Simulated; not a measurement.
# LuSe2Os, PBEsol with spin-orbit coupling: a self-consistent calculation at fixed positions

Program: an electronic-structure code (development build), plane waves with its own PAW datasets. The cell is a known structure type with other elements put in, at an estimated volume. It was generated, and needn't be a real material.

## Input

Lengths are in Å, energies in eV and positions fractional. Keys for the starting density, mixing and convergence are left out.

```yaml
crystal:
  lattice:
    - [1.957417, 3.390346, 0.0]
    - [-1.957417, 3.390346, 0.0]
    - [0.0, -2.260227, 6.615127]
  atoms:
    - { symbol: Lu, position: [0.0, 0.0, 0.0] }
    - { symbol: Se, position: [0.25716, 0.25716, 0.77148] }
    - { symbol: Se, position: [0.74284, 0.74284, 0.22852] }
    - { symbol: Os, position: [0.5, 0.5, 0.5], spin: 2, spin_axis: [0.0, -0.32332, 0.94629] }
kpoints:
  mp_grid: { grid: [5, 5, 3], shift: [0.0, 0.0, 0.0] }
magnetization:
  noncollinear: true
  spin_orbit: true
scf:
  occupations: { method: fermi_dirac }
hamiltonian:
  pseudopotentials: { kind: paw_fr }
  xc: pbesol
basis:
  ecutwfc: 420
```

## Result

- Free energy: -36756.1417 eV per cell, -9189.0354 eV per atom (its zero depends on the PAW datasets)
- Energy extrapolated to zero smearing: -36756.0730 eV per cell
- Valence electrons: 73
- k-points at the start of the run: 24
- Spin: spinor wavefunctions
- Total spin moment of the cell: about (0.0, 0.0, 0.0) μB

Electrons near each atom are the smooth valence density's integral over a sphere (radii in Å: Lu 1.40, Se 1.40, Os 1.40). The spheres may overlap, only waves up to 11 Å⁻¹ are summed, and the values aren't ionic charges. The spin moments are the program's own, under a smooth weight round each atom that overlaps its neighbours', so an atom can show some of a neighbour's spin and they needn't add up to the total.

| Atom | Electrons | Spin moment (x, y, z), μB |
|---|---|---|
| Lu 1 | 23.02 | 0.00, 0.00, 0.00 |
| Se 2 | 15.16 | 0.00, 0.00, 0.00 |
| Se 3 | 15.16 | 0.00, 0.00, 0.00 |
| Os 4 | 14.28 | 0.00, -0.02, 0.00 |

Long-wave Fourier components of the smooth valence density, as its integral over the cell times exp(-iG·r), in electrons:

| h k l | d, Å | Re | Im |
|---|---|---|---|
| 0 0 1 | 6.615 | 12.5 | 0.00 |
| 0 1 0 | 3.342 | 7.11 | 0.00 |
| 1 0 0 | 3.342 | 7.11 | 0.00 |
| 1 1 -1 | 3.342 | 7.11 | 0.00 |
| 0 0 2 | 3.308 | 5.91 | 0.00 |
| 1 1 0 | 3.208 | 4.89 | 0.00 |
| 0 1 -1 | 3.208 | 4.89 | 0.00 |
| 1 0 -1 | 3.208 | 4.89 | 0.00 |
| 0 1 1 | 2.799 | 45.2 | 0.00 |
| 1 0 1 | 2.799 | 45.2 | 0.00 |
| 1 1 -2 | 2.799 | 45.2 | 0.00 |
| 1 1 1 | 2.578 | 3.48 | 0.00 |
| 0 1 -2 | 2.578 | 3.48 | 0.00 |
| 1 0 -2 | 2.578 | 3.48 | 0.00 |

A later search on this cell and these settings reached a state 1.3 meV per atom lower, so the state above isn't the ground state.
